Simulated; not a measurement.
# In2Os2Tb, PBE: a self-consistent calculation at fixed positions

Program: an electronic-structure code (development build), plane waves with its own PAW datasets. The cell is a known structure type with other elements put in, then strained and with its atoms displaced. It was generated, and needn't be a real material.

## Input

Lengths are in Å, energies in eV and positions fractional. Keys for the starting density, mixing and convergence are left out.

```yaml
crystal:
  lattice:
    - [-0.013698, 4.502967, 0.001701]
    - [4.490659, -0.013698, 0.009482]
    - [2.227328, 2.242633, -5.335558]
  atoms:
    - { symbol: In, position: [0.402068, 0.397024, 0.243936] }
    - { symbol: In, position: [0.587252, 0.524757, 0.801034] }
    - { symbol: Os, position: [0.761244, 0.244521, 0.516976] }
    - { symbol: Os, position: [0.259071, 0.7226, 0.507679] }
    - { symbol: Tb, position: [0.959046, 0.041754, 0.011894] }
kpoints:
  mp_grid: { grid: [4, 4, 4], shift: [0.0, 0.5, 0.5] }
magnetization:
  spin_polarized: false
scf:
  occupations: { method: fermi_dirac }
  lower_state_search: "off"
hamiltonian:
  pseudopotentials: { kind: paw }
  xc: pbe
basis:
  ecutwfc: 420
```

## Result

- Free energy: -43899.7873 eV per cell, -8779.9575 eV per atom (its zero depends on the PAW datasets)
- Energy extrapolated to zero smearing: -43899.3119 eV per cell
- Valence electrons: 77
- k-points at the start of the run: 32
- Spin: not polarised

Electrons near each atom are the smooth valence density's integral over a sphere (radii in Å: In 1.40, Os 1.40, Tb 1.40). The spheres may overlap, only waves up to 11 Å⁻¹ are summed, and the values aren't ionic charges.

| Atom | Electrons |
|---|---|
| In 1 | 12.02 |
| In 2 | 12.02 |
| Os 3 | 14.70 |
| Os 4 | 14.67 |
| Tb 5 | 16.80 |

Long-wave Fourier components of the smooth valence density, as its integral over the cell times exp(-iG·r), in electrons:

| h k l | d, Å | Re | Im |
|---|---|---|---|
| 0 0 1 | 5.341 | -7.00 | 0.35 |
| 1 0 0 | 4.151 | -2.04 | 3.11 |
| 1 0 1 | 4.148 | 0.06 | 4.14 |
| 0 1 0 | 4.146 | -4.94 | -8.16 |
| 0 1 1 | 4.133 | 5.35 | -5.76 |
| 1 -1 0 | 3.189 | 6.88 | 5.99 |
| 1 1 1 | 3.170 | 7.44 | 1.78 |
| 0 1 -1 | 2.796 | 14.3 | -0.80 |
| 1 0 -1 | 2.794 | 16.1 | 4.54 |
| 1 0 2 | 2.792 | 20.0 | -1.07 |
| 0 1 2 | 2.784 | 18.0 | -4.66 |
| 1 -1 1 | 2.741 | 30.2 | -1.03 |
| 1 -1 -1 | 2.735 | 25.1 | 4.60 |
| 1 1 0 | 2.730 | 34.4 | 2.70 |

This state isn't known to be the ground state.
